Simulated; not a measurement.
# Se12Cr3Nb6, PBE: a self-consistent calculation at fixed positions

Program: an electronic-structure code (development build), plane waves with its own PAW datasets. The cell is a slab in vacuum. It was generated, and needn't be a real material.

## Input

Lengths are in Å, energies in eV and positions fractional. Keys for the starting density, mixing and convergence are left out.

```yaml
crystal:
  lattice:
    - [7.114799, 0.0, 0.0]
    - [1.678333, 6.785828, 0.0]
    - [0.0, 0.0, 19.883142]
  atoms:
    - { symbol: Se, position: [0.159615, 0.170423, 0.062291] }
    - { symbol: Se, position: [0.419383, 0.979119, 0.174619] }
    - { symbol: Se, position: [0.690509, 0.791315, 0.338508] }
    - { symbol: Se, position: [0.012972, 0.693333, 0.028977] }
    - { symbol: Se, position: [0.273281, 0.52307, 0.165285] }
    - { symbol: Se, position: [0.60044, 0.300542, 0.303924] }
    - { symbol: Cr, position: [0.205114, 0.846818, 0.103669] }
    - { symbol: Cr, position: [0.493033, 0.636529, 0.259867] }
    - { symbol: Cr, position: [0.799409, 0.410273, 0.37496] }
    - { symbol: Se, position: [0.514228, 0.726853, 0.019332] }
    - { symbol: Se, position: [0.798889, 0.56954, 0.163603] }
    - { symbol: Se, position: [0.088008, 0.340929, 0.306898] }
    - { symbol: Se, position: [0.63174, 0.166362, 0.058689] }
    - { symbol: Se, position: [0.94451, 0.949503, 0.181231] }
    - { symbol: Se, position: [0.173591, 0.770525, 0.325592] }
    - { symbol: Nb, position: [0.801663, 0.462237, 0.052406] }
    - { symbol: Nb, position: [0.092487, 0.243666, 0.191971] }
    - { symbol: Nb, position: [0.356598, 0.061623, 0.323522] }
    - { symbol: Nb, position: [0.361695, 0.440478, 0.041692] }
    - { symbol: Nb, position: [0.670993, 0.26494, 0.166666] }
    - { symbol: Nb, position: [0.921615, 0.07308, 0.311911] }
kpoints:
  mp_grid: { grid: [3, 3, 1], shift: [0.0, 0.5, 0.0] }
magnetization:
  spin_polarized: false
scf:
  occupations: { method: fermi_dirac }
  lower_state_search: "off"
hamiltonian:
  pseudopotentials: { kind: paw }
  xc: pbe
basis:
  ecutwfc: 420
```

## Result

- Free energy: -103079.2281 eV per cell, -4908.5347 eV per atom (its zero depends on the PAW datasets)
- Energy extrapolated to zero smearing: -103078.8034 eV per cell
- Valence electrons: 312
- k-points at the start of the run: 5
- Spin: not polarised

Electrons near each atom are the smooth valence density's integral over a sphere (radii in Å: Se 1.40, Cr 1.40, Nb 1.40). The spheres may overlap, only waves up to 11 Å⁻¹ are summed, and the values aren't ionic charges.

| Atom | Electrons |
|---|---|
| Se 1 | 15.21 |
| Se 2 | 15.09 |
| Se 3 | 15.07 |
| Se 4 | 15.16 |
| Se 5 | 15.19 |
| Se 6 | 15.46 |
| Cr 7 | 13.64 |
| Cr 8 | 13.18 |
| Cr 9 | 13.34 |
| Se 10 | 15.10 |
| Se 11 | 15.30 |
| Se 12 | 15.56 |
| Se 13 | 15.44 |
| Se 14 | 15.24 |
| Se 15 | 15.13 |
| Nb 16 | 11.54 |
| Nb 17 | 11.59 |
| Nb 18 | 11.28 |
| Nb 19 | 11.44 |
| Nb 20 | 11.57 |
| Nb 21 | 11.57 |

Long-wave Fourier components of the smooth valence density, as its integral over the cell times exp(-iG·r), in electrons:

| h k l | d, Å | Re | Im |
|---|---|---|---|
| 0 0 1 | 19.883 | 89.6 | -215 |
| 0 0 2 | 9.942 | -42.1 | -47.3 |
| 1 0 0 | 6.907 | 1.47 | -0.85 |
| 0 1 0 | 6.786 | -12.1 | -4.72 |
| 0 0 3 | 6.628 | 55.7 | -32.9 |
| 1 0 1 | 6.524 | -4.86 | -19.6 |
| 1 0 -1 | 6.524 | -3.78 | -11.7 |
| 0 1 1 | 6.422 | -20.0 | 7.14 |
| 0 1 -1 | 6.422 | 1.89 | 5.65 |
| 1 0 2 | 5.672 | -22.5 | -0.29 |
| 1 0 -2 | 5.672 | 15.9 | 1.83 |
| 0 1 2 | 5.605 | -15.6 | 12.6 |
| 0 1 -2 | 5.605 | -10.4 | 13.1 |
| 1 1 0 | 5.553 | 17.9 | -25.5 |

This state isn't known to be the ground state.
